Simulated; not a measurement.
# NaTbCo2As2O2, a composed functional: a self-consistent calculation at fixed positions

Program: an electronic-structure code (development build), plane waves with its own PAW datasets. The cell is a crystal's, with a point defect. It was generated, and needn't be a real material.

## Input

Lengths are in Å, energies in eV and positions fractional. Keys for the starting density, mixing and convergence are left out.

```yaml
crystal:
  lattice:
    - [3.945672, 0.016286, -0.013697]
    - [0.016286, 3.938028, 0.045068]
    - [-0.027462, 0.090362, 7.721644]
  atoms:
    - { symbol: Na, position: [0.248752, 0.2272, 0.139926] }
    - { symbol: Tb, position: [0.759487, 0.728816, 0.856113] }
    - { symbol: Co, position: [0.764532, 0.245689, 0.494863] }
    - { symbol: Co, position: [0.264055, 0.770358, 0.499501] }
    - { symbol: As, position: [0.220095, 0.246471, 0.666749] }
    - { symbol: As, position: [0.753637, 0.758055, 0.340726] }
    - { symbol: O, position: [0.787787, 0.285564, 0.98444] }
    - { symbol: O, position: [0.253602, 0.748512, 0.999221] }
kpoints:
  mp_grid: { grid: [5, 5, 3], shift: [0.5, 0.5, 0.0] }
magnetization:
  spin_polarized: false
scf:
  occupations: { method: fermi_dirac }
  lower_state_search: standard
hamiltonian:
  pseudopotentials: { kind: paw }
  xc: { exchange: r2scan, correlation: pbe }
basis:
  ecutwfc: 500
```

## Result

- Free energy: -32569.1594 eV per cell, -4071.1449 eV per atom (its zero depends on the PAW datasets)
- Energy extrapolated to zero smearing: -32569.0807 eV per cell
- Valence electrons: 104
- k-points at the start of the run: 38
- Spin: not polarised

Electrons near each atom are the smooth valence density's integral over a sphere (radii in Å: Na 1.40, Tb 1.40, Co 1.39, As 1.40, O 0.95). The spheres may overlap, only waves up to 11 Å⁻¹ are summed, and the values aren't ionic charges.

| Atom | Electrons |
|---|---|
| Na 1 | 8.54 |
| Tb 2 | 17.04 |
| Co 3 | 16.97 |
| Co 4 | 16.92 |
| As 5 | 14.36 |
| As 6 | 14.28 |
| O 7 | 5.69 |
| O 8 | 5.63 |

Long-wave Fourier components of the smooth valence density, as its integral over the cell times exp(-iG·r), in electrons:

| h k l | d, Å | Re | Im |
|---|---|---|---|
| 0 0 1 | 7.720 | -19.0 | 7.40 |
| 1 0 0 | 3.946 | 4.49 | 6.36 |
| 0 1 0 | 3.937 | 1.07 | 6.31 |
| 0 0 2 | 3.860 | 23.2 | 8.55 |
| 0 1 1 | 3.541 | -0.69 | 0.70 |
| 1 0 -1 | 3.523 | -2.67 | 0.48 |
| 1 0 1 | 3.503 | 3.34 | 4.87 |
| 0 1 -1 | 3.475 | -7.46 | 5.64 |
| 1 1 0 | 2.799 | -3.94 | -8.49 |
| 0 1 2 | 2.789 | -31.5 | -2.68 |
| 1 -1 0 | 2.775 | 3.17 | 0.06 |
| 1 0 -2 | 2.769 | 34.9 | -0.39 |
| 1 0 2 | 2.749 | -35.1 | -1.40 |
| 0 1 -2 | 2.725 | 32.5 | 1.72 |

This state isn't known to be the ground state.
